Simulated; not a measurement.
# F6PdZn, r2SCAN +U: a self-consistent calculation at fixed positions

Program: an electronic-structure code (development build), plane waves with its own PAW datasets. The cell is a slab in vacuum. It was generated, and needn't be a real material.

## Input

Lengths are in Å, energies in eV and positions fractional. Keys for the starting density, mixing and convergence are left out.

```yaml
crystal:
  lattice:
    - [5.048436, 0.0, 0.0]
    - [-2.531904, 5.01426, 0.0]
    - [0.0, 0.0, 15.582573]
  atoms:
    - { symbol: F, position: [0.737722, 0.687359, 0.085436] }
    - { symbol: F, position: [0.60408, 0.526275, 0.257937] }
    - { symbol: F, position: [0.153281, 0.622716, 0.182673] }
    - { symbol: F, position: [0.661519, 0.078317, 0.213881] }
    - { symbol: F, position: [0.827295, 0.192018, 0.037482] }
    - { symbol: F, position: [0.291111, 0.107017, 0.101264] }
    - { symbol: Pd, position: [0.984386, 0.993939, 0.007423], spin: 1.0 }
    - { symbol: Zn, position: [0.681731, 0.341667, 0.144823] }
kpoints:
  mp_grid: { grid: [4, 4, 1], shift: [0.0, 0.0, 0.0] }
magnetization:
  spin_polarized: true
scf:
  occupations: { method: fermi_dirac, width: 0.0119 }
hamiltonian:
  pseudopotentials: { kind: paw }
  xc: r2scan
  hubbard:
    projectors: all-electron-ortho-atomic
    sites: [{ species: Pd, l: d, u: 4.55, j: 0.94 }]
basis:
  ecutwfc: 500
```

## Result

- Free energy: -15157.9319 eV per cell, -1894.7415 eV per atom (its zero depends on the PAW datasets)
- Energy extrapolated to zero smearing: -15157.9319 eV per cell
- Valence electrons: 72
- k-points at the start of the run: 10
- Spin: collinear
- Total spin moment of the cell: about 0.0 μB

Electrons near each atom are the smooth valence density's integral over a sphere (radii in Å: F 0.96, Pd 1.40, Zn 1.40). The spheres may overlap, only waves up to 11 Å⁻¹ are summed, and the values aren't ionic charges. The spin moments are the program's own, from other spheres that don't overlap.

| Atom | Electrons | Spin moment, μB |
|---|---|---|
| F 1 | 6.71 | 0.07 |
| F 2 | 6.38 | -0.72 |
| F 3 | 6.39 | -0.69 |
| F 4 | 6.61 | -0.32 |
| F 5 | 6.91 | 0.12 |
| F 6 | 6.73 | 0.08 |
| Pd 7 | 17.66 | 0.99 |
| Zn 8 | 11.61 | -0.12 |

Eigenvalues of the Hubbard occupation matrices (spin up; spin down):

- Pd 7 4d: 0.96 0.98 0.98 0.99 0.99; 0.21 0.27 0.98 0.99 0.99

Long-wave Fourier components of the smooth valence density, as its integral over the cell times exp(-iG·r), in electrons:

| h k l | d, Å | Re | Im |
|---|---|---|---|
| 0 0 1 | 15.583 | 47.0 | -39.7 |
| 0 0 2 | 7.791 | 7.64 | -35.3 |
| 0 0 3 | 5.194 | -1.08 | -9.93 |
| 0 1 0 | 5.014 | 9.15 | -9.51 |
| 0 1 1 | 4.773 | 9.99 | -1.35 |
| 0 1 -1 | 4.773 | 20.2 | -13.5 |
| 1 -1 0 | 4.512 | 7.39 | -8.98 |
| 1 0 0 | 4.506 | 6.34 | 20.1 |
| 1 -1 1 | 4.334 | 1.59 | 0.62 |
| 1 -1 -1 | 4.334 | 18.5 | -9.69 |
| 1 0 1 | 4.329 | 25.7 | 19.5 |
| 1 0 -1 | 4.329 | 1.51 | 3.75 |
| 0 1 2 | 4.216 | 14.2 | -1.89 |
| 0 1 -2 | 4.216 | 28.4 | -2.74 |

This state isn't known to be the ground state.
